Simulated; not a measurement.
# Sm2P2, r2SCAN: a self-consistent calculation at fixed positions

Program: an electronic-structure code (development build), plane waves with its own PAW datasets. The cell is strained, with displaced atoms. It was generated, and needn't be a real material.

## Input

Lengths are in Å, energies in eV and positions fractional. Keys for the starting density, mixing and convergence are left out.

```yaml
crystal:
  lattice:
    - [-2.783433, 5.516541, 2.72401]
    - [2.839379, -0.028713, 2.83738]
    - [2.807826, 2.769047, 0.00284]
  atoms:
    - { symbol: Sm, position: [0.004014, 5.9e-05, 0.004527] }
    - { symbol: Sm, position: [0.499594, 0.483228, 0.00357] }
    - { symbol: P, position: [0.247296, 0.75158, 0.496169] }
    - { symbol: P, position: [0.763556, 0.246243, 0.48038] }
kpoints:
  mp_grid: { grid: [3, 5, 6], shift: [0.0, 0.0, 0.0] }
magnetization:
  spin_polarized: false
scf:
  occupations: { method: fermi_dirac }
  lower_state_search: standard
hamiltonian:
  pseudopotentials: { kind: paw }
  xc: r2scan
basis:
  ecutwfc: 500
```

## Result

- Free energy: -18030.7596 eV per cell, -4507.6899 eV per atom (its zero depends on the PAW datasets)
- Energy extrapolated to zero smearing: -18030.5868 eV per cell
- Valence electrons: 42
- k-points at the start of the run: 46
- Spin: not polarised

Electrons near each atom are the smooth valence density's integral over a sphere (radii in Å: Sm 1.40, P 1.39). The spheres may overlap, only waves up to 11 Å⁻¹ are summed, and the values aren't ionic charges.

| Atom | Electrons |
|---|---|
| Sm 1 | 13.80 |
| Sm 2 | 13.74 |
| P 3 | 4.75 |
| P 4 | 4.72 |

Long-wave Fourier components of the smooth valence density, as the integral over the cell of the density times exp(-iG·r), in electrons:

| h k l | d, Å | Re | Im |
|---|---|---|---|
| 1 0 0 | 6.372 | 0.43 | -0.39 |
| 0 1 0 | 3.420 | 0.15 | -1.03 |
| 0 1 1 | 3.396 | -0.29 | -1.11 |
| 1 0 1 | 3.360 | -0.02 | -0.32 |
| 1 -1 0 | 3.273 | 14.2 | -1.02 |
| 1 1 1 | 3.228 | 14.1 | 0.08 |
| 0 0 1 | 3.225 | 14.1 | -0.80 |
| 2 0 0 | 3.186 | 14.1 | -0.12 |
| 1 -1 -1 | 2.809 | 19.2 | -1.00 |
| 1 1 0 | 2.807 | 19.2 | 0.56 |
| 2 0 1 | 2.771 | 18.9 | -0.73 |
| 2 -1 0 | 2.578 | -0.27 | 0.40 |
| 1 0 -1 | 2.557 | -0.25 | -0.13 |
| 2 1 1 | 2.545 | -0.08 | -1.21 |

This state isn't known to be the ground state. Spin polarisation was switched off, and a magnetic state may lie much lower.
